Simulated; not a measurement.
# Ag2F6Rb2, a composed functional: a self-consistent calculation at fixed positions

Program: an electronic-structure code (development build), plane waves with its own PAW datasets. The cell is strained, with displaced atoms. It was generated, and needn't be a real material.

## Input

Lengths are in Å, energies in eV and positions fractional. Keys for the starting density, mixing and convergence are left out.

```yaml
crystal:
  lattice:
    - [-3.295926, 3.273129, 4.251792]
    - [3.331993, -3.186023, 4.213483]
    - [3.071939, 2.962036, -4.186411]
  atoms:
    - { symbol: Ag, position: [0.512354, 0.013999, 0.521442] }
    - { symbol: Ag, position: [0.993479, 0.500176, 0.500646] }
    - { symbol: F, position: [0.752552, 0.250389, 0.496633] }
    - { symbol: F, position: [0.254713, 0.773903, 0.504826] }
    - { symbol: Rb, position: [0.253185, 0.25773, 0.008147] }
    - { symbol: Rb, position: [0.743432, 0.736911, 0.975838] }
    - { symbol: F, position: [0.725331, 0.229996, 0.951198] }
    - { symbol: F, position: [0.221885, 0.256112, 0.498589] }
    - { symbol: F, position: [0.273368, 0.782077, 0.047748] }
    - { symbol: F, position: [0.772751, 0.723171, 0.501479] }
kpoints:
  mp_grid: { grid: [4, 4, 4], shift: [0.5, 0.5, 0.5] }
magnetization:
  spin_polarized: false
scf:
  occupations: { method: fermi_dirac }
  lower_state_search: "off"
hamiltonian:
  pseudopotentials: { kind: paw }
  xc: { exchange: r2scan, correlation: pbe }
basis:
  ecutwfc: 500
```

## Result

- Free energy: -26623.7407 eV per cell, -2662.3741 eV per atom (its zero depends on the PAW datasets)
- Energy extrapolated to zero smearing: -26623.7104 eV per cell
- Valence electrons: 98
- k-points at the start of the run: 32
- Spin: not polarised

Electrons near each atom are the smooth valence density's integral over a sphere (radii in Å: Ag 1.40, F 0.96, Rb 1.40). The spheres may overlap, only waves up to 11 Å⁻¹ are summed, and the values aren't ionic charges.

| Atom | Electrons |
|---|---|
| Ag 1 | 18.35 |
| Ag 2 | 18.01 |
| F 3 | 6.73 |
| F 4 | 6.72 |
| Rb 5 | 7.46 |
| Rb 6 | 7.46 |
| F 7 | 6.79 |
| F 8 | 6.71 |
| F 9 | 6.72 |
| F 10 | 6.72 |

Long-wave Fourier components of the smooth valence density, as the integral over the cell of the density times exp(-iG·r), in electrons:

| h k l | d, Å | Re | Im |
|---|---|---|---|
| 0 1 0 | 5.124 | 0.78 | -1.62 |
| 1 0 -1 | 5.077 | 0.62 | 0.12 |
| 1 0 0 | 5.065 | -0.27 | 1.86 |
| 0 1 -1 | 4.963 | -0.43 | -0.46 |
| 1 -1 0 | 4.626 | -31.9 | -2.72 |
| 0 0 1 | 4.308 | -31.8 | 2.78 |
| 1 1 -1 | 4.232 | 31.1 | 2.22 |
| 1 -1 -1 | 3.196 | 24.3 | 2.74 |
| 2 0 -1 | 3.136 | -23.8 | -0.72 |
| 1 -1 1 | 3.111 | 23.9 | -0.13 |
| 0 2 -1 | 3.109 | -23.6 | 1.33 |
| 1 1 0 | 3.051 | -23.2 | -1.02 |
| 1 1 -2 | 2.988 | -22.7 | -3.61 |
| 2 -1 -1 | 2.768 | -4.18 | 0.30 |

This state isn't known to be the ground state.
